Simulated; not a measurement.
# Ni2P2Pr, r2SCAN +U: a self-consistent calculation at fixed positions

Program: an electronic-structure code (development build), plane waves with its own PAW datasets. The cell is strained, with displaced atoms. It was generated, and needn't be a real material.

## Input

Lengths are in Å, energies in eV and positions fractional. Keys for the starting density, mixing and convergence are left out.

```yaml
crystal:
  lattice:
    - [0.028757, 3.940588, -0.06329]
    - [3.886706, 0.028757, -0.003967]
    - [1.962496, 2.060687, -4.691119]
  atoms:
    - { symbol: Ni, position: [0.750556, 0.251597, 0.495858] }
    - { symbol: Ni, position: [0.260753, 0.755748, 0.491045] }
    - { symbol: P, position: [0.37215, 0.378493, 0.240497] }
    - { symbol: P, position: [0.62322, 0.618888, 0.755871] }
    - { symbol: Pr, position: [0.001358, 0.015338, 0.992791] }
kpoints:
  mp_grid: { grid: [5, 5, 4], shift: [0.0, 0.5, 0.0] }
magnetization:
  spin_polarized: false
scf:
  occupations: { method: fermi_dirac }
hamiltonian:
  pseudopotentials: { kind: paw }
  xc: r2scan
  hubbard:
    projectors: all-electron-ortho-atomic
    sites:
      - { species: Ni, l: d, u_eff: 1.17 }
      - { species: Pr, l: f, u_eff: 4.77 }
basis:
  ecutwfc: 500
```

## Result

- Free energy: -20159.1859 eV per cell, -4031.8372 eV per atom (its zero depends on the PAW datasets)
- Energy extrapolated to zero smearing: -20159.1616 eV per cell
- Valence electrons: 59
- k-points at the start of the run: 51
- Spin: not polarised

Electrons near each atom are the smooth valence density's integral over a sphere (radii in Å: Ni 1.38, P 1.39, Pr 1.40). The spheres may overlap, only waves up to 11 Å⁻¹ are summed, and the values aren't ionic charges.

| Atom | Electrons |
|---|---|
| Ni 1 | 18.19 |
| Ni 2 | 18.19 |
| P 3 | 5.11 |
| P 4 | 5.06 |
| Pr 5 | 10.54 |

Eigenvalues of the Hubbard occupation matrices (for one spin):

- Ni 1 3d: 0.87 0.88 0.89 0.91 0.94
- Ni 2 3d: 0.87 0.88 0.89 0.91 0.94
- Pr 5 4f: 0.01 0.01 0.01 0.02 0.02 0.02 0.98

Long-wave Fourier components of the smooth valence density, as its integral over the cell times exp(-iG·r), in electrons:

| h k l | d, Å | Re | Im |
|---|---|---|---|
| 0 0 1 | 4.656 | -22.7 | -0.91 |
| 1 0 1 | 3.670 | 3.90 | 0.17 |
| 0 1 1 | 3.589 | 3.51 | -0.43 |
| 1 0 0 | 3.586 | 2.59 | -0.08 |
| 0 1 0 | 3.584 | 3.77 | -0.72 |
| 1 1 1 | 2.787 | -18.5 | 0.28 |
| 1 -1 0 | 2.746 | -18.6 | 0.77 |
| 1 0 2 | 2.477 | 5.28 | 0.37 |
| 0 1 2 | 2.427 | 4.72 | -0.01 |
| 0 1 -1 | 2.423 | 4.37 | -0.50 |
| 1 1 2 | 2.417 | 28.2 | 0.53 |
| 1 0 -1 | 2.400 | 6.09 | -0.28 |
| 1 -1 1 | 2.388 | 27.9 | 1.18 |
| 1 1 0 | 2.366 | 27.5 | -1.78 |

This state isn't known to be the ground state.
